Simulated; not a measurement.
# NiHo, r2SCAN: a self-consistent calculation at fixed positions

Program: an electronic-structure code (development build), plane waves with its own PAW datasets. The cell is a known structure type with other elements put in, then strained and with its atoms displaced. It was generated, and needn't be a real material.

## Input

Lengths are in Å, energies in eV and positions fractional. Keys for the starting density, mixing and convergence are left out.

```yaml
crystal:
  lattice:
    - [3.539323, -0.065498, -0.108802]
    - [-0.065498, 3.629279, 0.120111]
    - [-0.108802, 0.120111, 3.569589]
  atoms:
    - { symbol: Ni, position: [0.050268, 0.971863, 0.986891] }
    - { symbol: Ho, position: [0.52333, 0.484177, 0.506226] }
kpoints:
  mp_grid: { grid: [5, 5, 5], shift: [0.0, 0.5, 0.0] }
magnetization:
  spin_polarized: false
scf:
  occupations: { method: gaussian, width: 0.039 }
  lower_state_search: standard
hamiltonian:
  pseudopotentials: { kind: paw }
  xc: r2scan
basis:
  ecutwfc: 500
```

## Result

- Free energy: -17173.0582 eV per cell, -8586.5291 eV per atom (its zero depends on the PAW datasets)
- Energy extrapolated to zero smearing: -17173.0411 eV per cell
- Valence electrons: 39
- k-points at the start of the run: 63
- Spin: not polarised

Electrons near each atom are the smooth valence density's integral over a sphere (radii in Å: Ni 1.38, Ho 1.40). The spheres may overlap, only waves up to 11 Å⁻¹ are summed, and the values aren't ionic charges.

| Atom | Electrons |
|---|---|
| Ni 1 | 17.33 |
| Ho 2 | 18.84 |

Long-wave Fourier components of the smooth valence density, as its integral over the cell times exp(-iG·r), in electrons:

| h k l | d, Å | Re | Im |
|---|---|---|---|
| 0 1 0 | 3.622 | -0.49 | 1.11 |
| 0 0 1 | 3.559 | -0.31 | 1.81 |
| 1 0 0 | 3.533 | -0.83 | -2.39 |
| 0 1 1 | 2.625 | 24.5 | 3.99 |
| 1 0 -1 | 2.585 | 23.6 | -6.19 |
| 1 -1 0 | 2.572 | 22.7 | -8.87 |
| 1 1 0 | 2.488 | 23.9 | -2.26 |
| 0 1 -1 | 2.460 | 23.6 | 2.75 |
| 1 0 1 | 2.436 | 23.1 | -4.94 |
| 1 -1 -1 | 2.179 | -0.83 | -3.93 |
| 1 1 1 | 2.042 | 0.95 | 0.23 |
| 1 1 -1 | 2.036 | 0.68 | -2.25 |
| 1 -1 1 | 2.002 | 0.51 | -1.51 |
| 0 2 0 | 1.811 | 17.1 | 4.97 |

This state isn't known to be the ground state.
